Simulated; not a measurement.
# Ti2CdS4, r2SCAN +U: a self-consistent calculation at fixed positions

Program: an electronic-structure code (development build), plane waves with its own PAW datasets. The cell is a known structure type with other elements put in, at an estimated volume. It was generated, and needn't be a real material.

## Input

Lengths are in Å, energies in eV and positions fractional. Keys for the starting density, mixing and convergence are left out.

```yaml
crystal:
  lattice:
    - [0.0, 5.43613299, 0.0]
    - [5.43613299, 0.0, 0.0]
    - [2.718066, 2.718066, -5.08151597]
  atoms:
    - { symbol: Ti, position: [0.5, 0.5, 0.0] }
    - { symbol: Cd, position: [0.0, 0.0, 0.0] }
    - { symbol: Ti, position: [0.75, 0.25, 0.5] }
    - { symbol: S, position: [0.397, 0.417, 0.726] }
    - { symbol: S, position: [0.583, 0.123, 0.274] }
    - { symbol: S, position: [0.877, 0.857, 0.726] }
    - { symbol: S, position: [0.143, 0.603, 0.274] }
kpoints:
  mp_grid: { grid: [4, 4, 4], shift: [0.0, 0.0, 0.5] }
magnetization:
  spin_polarized: true
scf:
  occupations: { method: fermi_dirac, width: 0.043 }
hamiltonian:
  pseudopotentials: { kind: paw }
  xc: r2scan
  hubbard:
    projectors: all-electron-ortho-atomic
    sites: [{ species: Ti, l: d, u_eff: 6.09 }]
basis:
  ecutwfc: 500
```

## Result

- Free energy: -16899.0712 eV per cell, -2414.1530 eV per atom (its zero depends on the PAW datasets)
- Energy extrapolated to zero smearing: -16899.0712 eV per cell
- Valence electrons: 68
- k-points at the start of the run: 32 (the crystal's symmetry wasn't imposed)
- Spin: collinear
- Total spin moment of the cell: about 2.0 μB

Electrons near each atom are the smooth valence density's integral over a sphere (radii in Å: Ti 1.40, Cd 1.40, S 1.32). The spheres may overlap, only waves up to 11 Å⁻¹ are summed, and the values aren't ionic charges. The spin moments are the program's own, from other spheres that don't overlap.

| Atom | Electrons | Spin moment, μB |
|---|---|---|
| Ti 1 | 11.23 | 0.81 |
| Cd 2 | 18.82 | 0.01 |
| Ti 3 | 11.00 | 0.84 |
| S 4 | 5.59 | -0.03 |
| S 5 | 5.60 | -0.03 |
| S 6 | 5.59 | -0.03 |
| S 7 | 5.60 | -0.03 |

Long-wave Fourier components of the smooth valence density, as its integral over the cell times exp(-iG·r), in electrons:

| h k l | d, Å | Re | Im |
|---|---|---|---|
| 0 0 1 | 5.082 | 14.2 | 0.01 |
| 0 1 0 | 4.793 | 5.85 | -8.50 |
| 1 0 0 | 4.793 | 5.89 | 8.50 |
| 0 1 1 | 4.793 | 5.85 | 8.50 |
| 1 0 1 | 4.793 | 5.89 | -8.50 |
| 1 -1 0 | 3.844 | 15.6 | 0.00 |
| 1 1 1 | 3.844 | 15.6 | 0.00 |
| 1 1 0 | 3.066 | 28.2 | 11.0 |
| 1 -1 1 | 3.066 | 28.2 | 11.0 |
| 1 -1 -1 | 3.066 | 28.2 | -11.0 |
| 1 1 2 | 3.066 | 28.2 | -11.0 |
| 0 1 -1 | 2.875 | 7.16 | 7.30 |
| 1 0 -1 | 2.875 | 7.25 | -7.29 |
| 0 1 2 | 2.875 | 7.16 | -7.30 |

This state isn't known to be the ground state.
